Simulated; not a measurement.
# Rb3Sb, a composed functional: a self-consistent calculation at fixed positions

Program: an electronic-structure code (development build), plane waves with its own PAW datasets. The cell is a known structure type with other elements put in, at an estimated volume. It was generated, and needn't be a real material.

## Input

Lengths are in Å, energies in eV and positions fractional. Keys for the starting density, mixing and convergence are left out.

```yaml
crystal:
  lattice:
    - [0.0, 4.460162, 4.460162]
    - [4.460162, 0.0, 4.460162]
    - [4.460162, 4.460162, 0.0]
  atoms:
    - { symbol: Rb, position: [0.5, 0.5, 0.5] }
    - { symbol: Rb, position: [0.25, 0.25, 0.25] }
    - { symbol: Rb, position: [0.75, 0.75, 0.75] }
    - { symbol: Sb, position: [0.0, 0.0, 0.0] }
kpoints:
  mp_grid: { grid: [4, 4, 4], shift: [0.0, 0.0, 0.0] }
magnetization:
  spin_polarized: false
scf:
  occupations: { method: fermi_dirac, width: 0.0111 }
  lower_state_search: "off"
hamiltonian:
  pseudopotentials: { kind: paw }
  xc: { exchange: rpbe, correlation: lyp }
basis:
  ecutwfc: 420
```

## Result

- Free energy: -16311.6196 eV per cell, -4077.9049 eV per atom (its zero depends on the PAW datasets)
- Energy extrapolated to zero smearing: -16311.6196 eV per cell
- Valence electrons: 42
- k-points at the start of the run: 8
- Spin: not polarised

Electrons near each atom are the smooth valence density's integral over a sphere (radii in Å: Rb 1.40, Sb 1.40). The spheres may overlap, only waves up to 11 Å⁻¹ are summed, and the values aren't ionic charges.

| Atom | Electrons |
|---|---|
| Rb 1 | 7.44 |
| Rb 2 | 7.47 |
| Rb 3 | 7.47 |
| Sb 4 | 13.07 |

Long-wave Fourier components of the smooth valence density, as its integral over the cell times exp(-iG·r), in electrons:

| h k l | d, Å | Re | Im |
|---|---|---|---|
| 0 0 1 | 5.150 | 6.09 | 0.00 |
| 0 1 0 | 5.150 | 6.09 | 0.00 |
| 1 0 0 | 5.150 | 6.09 | 0.00 |
| 1 1 1 | 5.150 | 6.09 | 0.00 |
| 0 1 1 | 4.460 | 5.66 | 0.00 |
| 1 0 1 | 4.460 | 5.66 | 0.00 |
| 1 1 0 | 4.460 | 5.66 | 0.00 |
| 0 1 -1 | 3.154 | 22.4 | 0.00 |
| 1 0 -1 | 3.154 | 22.4 | 0.00 |
| 1 1 2 | 3.154 | 22.4 | 0.00 |
| 1 2 1 | 3.154 | 22.4 | 0.00 |
| 1 -1 0 | 3.154 | 22.4 | 0.00 |
| 2 1 1 | 3.154 | 22.4 | 0.00 |
| 1 1 -1 | 2.690 | 4.30 | 0.00 |

This state isn't known to be the ground state.
